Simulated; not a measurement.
# NaBiCs2Cl6, PBE: a self-consistent calculation at fixed positions

Program: an electronic-structure code (development build), plane waves with its own PAW datasets. The cell matches entry 4002957 of the Crystallography Open Database, at 0.993 times its volume per atom.

## Input

Lengths are in Å, energies in eV and positions fractional. Keys for the starting density, mixing and convergence are left out.

```yaml
crystal:
  lattice:
    - [0.0, 5.408065, 5.408065]
    - [5.408065, 0.0, 5.408065]
    - [5.408065, 5.408065, 0.0]
  atoms:
    - { symbol: Na, position: [0.0, 0.0, 0.0] }
    - { symbol: Bi, position: [0.5, 0.5, 0.5] }
    - { symbol: Cs, position: [0.25, 0.25, 0.25] }
    - { symbol: Cs, position: [0.75, 0.75, 0.75] }
    - { symbol: Cl, position: [0.7477, 0.2523, 0.2523] }
    - { symbol: Cl, position: [0.2523, 0.7477, 0.2523] }
    - { symbol: Cl, position: [0.2523, 0.7477, 0.7477] }
    - { symbol: Cl, position: [0.7477, 0.2523, 0.7477] }
    - { symbol: Cl, position: [0.2523, 0.2523, 0.7477] }
    - { symbol: Cl, position: [0.7477, 0.7477, 0.2523] }
kpoints:
  mp_grid: { grid: [3, 3, 3], shift: [0.0, 0.0, 0.0] }
magnetization:
  spin_polarized: false
scf:
  occupations: { method: fermi_dirac }
  lower_state_search: "off"
hamiltonian:
  pseudopotentials: { kind: paw }
  xc: pbe
basis:
  ecutwfc: 420
```

## Result

- Free energy: -31717.6743 eV per cell, -3171.7674 eV per atom (its zero depends on the PAW datasets)
- Energy extrapolated to zero smearing: -31717.6743 eV per cell
- Valence electrons: 84
- k-points at the start of the run: 4
- Spin: not polarised

Electrons near each atom are the smooth valence density's integral over a sphere (radii in Å: Na 1.40, Bi 1.40, Cs 1.40, Cl 1.28). The spheres may overlap, only waves up to 11 Å⁻¹ are summed, and the values aren't ionic charges.

| Atom | Electrons |
|---|---|
| Na 1 | 8.30 |
| Bi 2 | 12.60 |
| Cs 3 | 6.68 |
| Cs 4 | 6.68 |
| Cl 5 | 6.22 |
| Cl 6 | 6.22 |
| Cl 7 | 6.22 |
| Cl 8 | 6.22 |
| Cl 9 | 6.22 |
| Cl 10 | 6.22 |

Long-wave Fourier components of the smooth valence density, as its integral over the cell times exp(-iG·r), in electrons:

| h k l | d, Å | Re | Im |
|---|---|---|---|
| 0 0 1 | 6.245 | -4.80 | 0.00 |
| 0 1 0 | 6.245 | -4.80 | 0.00 |
| 1 0 0 | 6.245 | -4.80 | 0.00 |
| 1 1 1 | 6.245 | -4.80 | 0.00 |
| 0 1 1 | 5.408 | 18.9 | 0.00 |
| 1 0 1 | 5.408 | 18.9 | 0.00 |
| 1 1 0 | 5.408 | 18.9 | 0.00 |
| 0 1 -1 | 3.824 | 16.3 | 0.00 |
| 1 0 -1 | 3.824 | 16.3 | 0.00 |
| 1 1 2 | 3.824 | 16.3 | 0.00 |
| 1 2 1 | 3.824 | 16.3 | 0.00 |
| 1 -1 0 | 3.824 | 16.3 | 0.00 |
| 2 1 1 | 3.824 | 16.3 | 0.00 |
| 0 1 2 | 3.261 | -1.50 | 0.00 |

This state isn't known to be the ground state.
